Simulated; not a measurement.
# YbS2Rb, r2SCAN: a self-consistent calculation at fixed positions

Program: an electronic-structure code (development build), plane waves with its own PAW datasets. The cell is strained, with displaced atoms. It was generated, and needn't be a real material.

## Input

Lengths are in Å, energies in eV and positions fractional. Keys for the starting density, mixing and convergence are left out.

```yaml
crystal:
  lattice:
    - [1.946619, 3.413844, -0.108713]
    - [-1.908126, 3.39162, -0.060833]
    - [-0.103677, -2.454216, 7.572856]
  atoms:
    - { symbol: Yb, position: [0.476888, 0.549901, 0.515529] }
    - { symbol: S, position: [0.164907, 0.219786, 0.669059] }
    - { symbol: S, position: [0.816902, 0.785879, 0.313801] }
    - { symbol: Rb, position: [0.008835, 0.96198, 0.00398] }
kpoints:
  mp_grid: { grid: [5, 6, 3], shift: [0.5, 0.0, 0.0] }
magnetization:
  spin_polarized: false
scf:
  occupations: { method: gaussian, width: 0.028 }
  lower_state_search: standard
hamiltonian:
  pseudopotentials: { kind: paw }
  xc: r2scan
basis:
  ecutwfc: 500
```

## Result

- Free energy: -18901.6665 eV per cell, -4725.4166 eV per atom (its zero depends on the PAW datasets)
- Energy extrapolated to zero smearing: -18901.6658 eV per cell
- Valence electrons: 45
- k-points at the start of the run: 46
- Spin: not polarised

Electrons near each atom are the smooth valence density's integral over a sphere (radii in Å: Yb 1.40, S 1.32, Rb 1.40). The spheres may overlap, only waves up to 11 Å⁻¹ are summed, and the values aren't ionic charges.

| Atom | Electrons |
|---|---|
| Yb 1 | 22.30 |
| S 2 | 5.60 |
| S 3 | 5.43 |
| Rb 4 | 7.49 |

Long-wave Fourier components of the smooth valence density, as the integral over the cell of the density times exp(-iG·r), in electrons:

| h k l | d, Å | Re | Im |
|---|---|---|---|
| 0 0 1 | 7.508 | -19.2 | 1.68 |
| 0 0 2 | 3.754 | 18.7 | -4.32 |
| 1 1 -1 | 3.386 | -14.3 | 2.28 |
| 1 0 0 | 3.309 | -9.45 | -2.62 |
| 0 1 0 | 3.300 | -10.5 | 6.40 |
| 1 0 -1 | 3.268 | 15.1 | 3.98 |
| 1 1 0 | 3.211 | 16.6 | -2.23 |
| 0 1 -1 | 3.203 | 15.2 | -2.07 |
| 1 1 -2 | 2.976 | 25.6 | 1.03 |
| 0 1 1 | 2.867 | 22.4 | -5.36 |
| 1 0 1 | 2.834 | 22.5 | 0.79 |
| 1 0 -2 | 2.758 | -9.06 | -5.33 |
| 0 1 -2 | 2.686 | -9.00 | 2.50 |
| 1 1 1 | 2.651 | -7.36 | 4.91 |

This state isn't known to be the ground state.
